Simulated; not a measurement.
# ReGa3, a composed functional: a self-consistent calculation at fixed positions

Program: an electronic-structure code (development build), plane waves with its own PAW datasets. The cell is a known structure type with other elements put in, at an estimated volume. It was generated, and needn't be a real material.

## Input

Lengths are in Å, energies in eV and positions fractional. Keys for the starting density, mixing and convergence are left out.

```yaml
crystal:
  lattice:
    - [3.954159, 0.0, 0.0]
    - [0.0, 3.954159, 0.0]
    - [0.0, 0.0, 3.954159]
  atoms:
    - { symbol: Re, position: [0.0, 0.0, 0.0] }
    - { symbol: Ga, position: [0.0, 0.5, 0.5] }
    - { symbol: Ga, position: [0.5, 0.0, 0.5] }
    - { symbol: Ga, position: [0.5, 0.5, 0.0] }
kpoints:
  mp_grid: { grid: [3, 3, 3], shift: [0, 0, 0] }
magnetization:
  spin_polarized: false
scf:
  occupations: { method: cold, width: 0.0444 }
hamiltonian:
  pseudopotentials: { kind: paw }
  xc:
    exchange: pbe
    correlation: pbe
    exx: [{ coeff: 0.16, omega: 0.402 }, { coeff: 0.088 }]
basis:
  ecutwfc: 420
```

## Result

The hybrid ran on the mesh above. Its free energy and density were then corrected to a 5×5×5 mesh, by adding the change that a PBE run showed between the two meshes.

- Free energy: -22216.0853 eV per cell, -5554.0213 eV per atom (its zero depends on the PAW datasets)
- Valence electrons: 54
- k-points at the start of the run: 4
- Spin: not polarised

Electrons near each atom are the smooth valence density's integral over a sphere (radii in Å: Re 1.40, Ga 1.40). The spheres may overlap, only waves up to 11 Å⁻¹ are summed, and the values aren't ionic charges.

| Atom | Electrons |
|---|---|
| Re 1 | 13.58 |
| Ga 2 | 12.11 |
| Ga 3 | 12.11 |
| Ga 4 | 12.11 |

Long-wave Fourier components of the smooth valence density, as its integral over the cell times exp(-iG·r), in electrons:

| h k l | d, Å | Re | Im |
|---|---|---|---|
| 0 0 1 | 3.954 | 0.21 | 0.00 |
| 0 1 0 | 3.954 | 0.21 | 0.00 |
| 1 0 0 | 3.954 | 0.21 | 0.00 |
| 0 1 1 | 2.796 | -1.14 | 0.00 |
| 0 1 -1 | 2.796 | -1.14 | 0.00 |
| 1 0 1 | 2.796 | -1.14 | 0.00 |
| 1 0 -1 | 2.796 | -1.14 | 0.00 |
| 1 1 0 | 2.796 | -1.14 | 0.00 |
| 1 -1 0 | 2.796 | -1.14 | 0.00 |
| 1 1 1 | 2.283 | 28.6 | 0.00 |
| 1 1 -1 | 2.283 | 28.6 | 0.00 |
| 1 -1 1 | 2.283 | 28.6 | 0.00 |
| 1 -1 -1 | 2.283 | 28.6 | 0.00 |
| 0 0 2 | 1.977 | 25.0 | 0.00 |

This state isn't known to be the ground state.
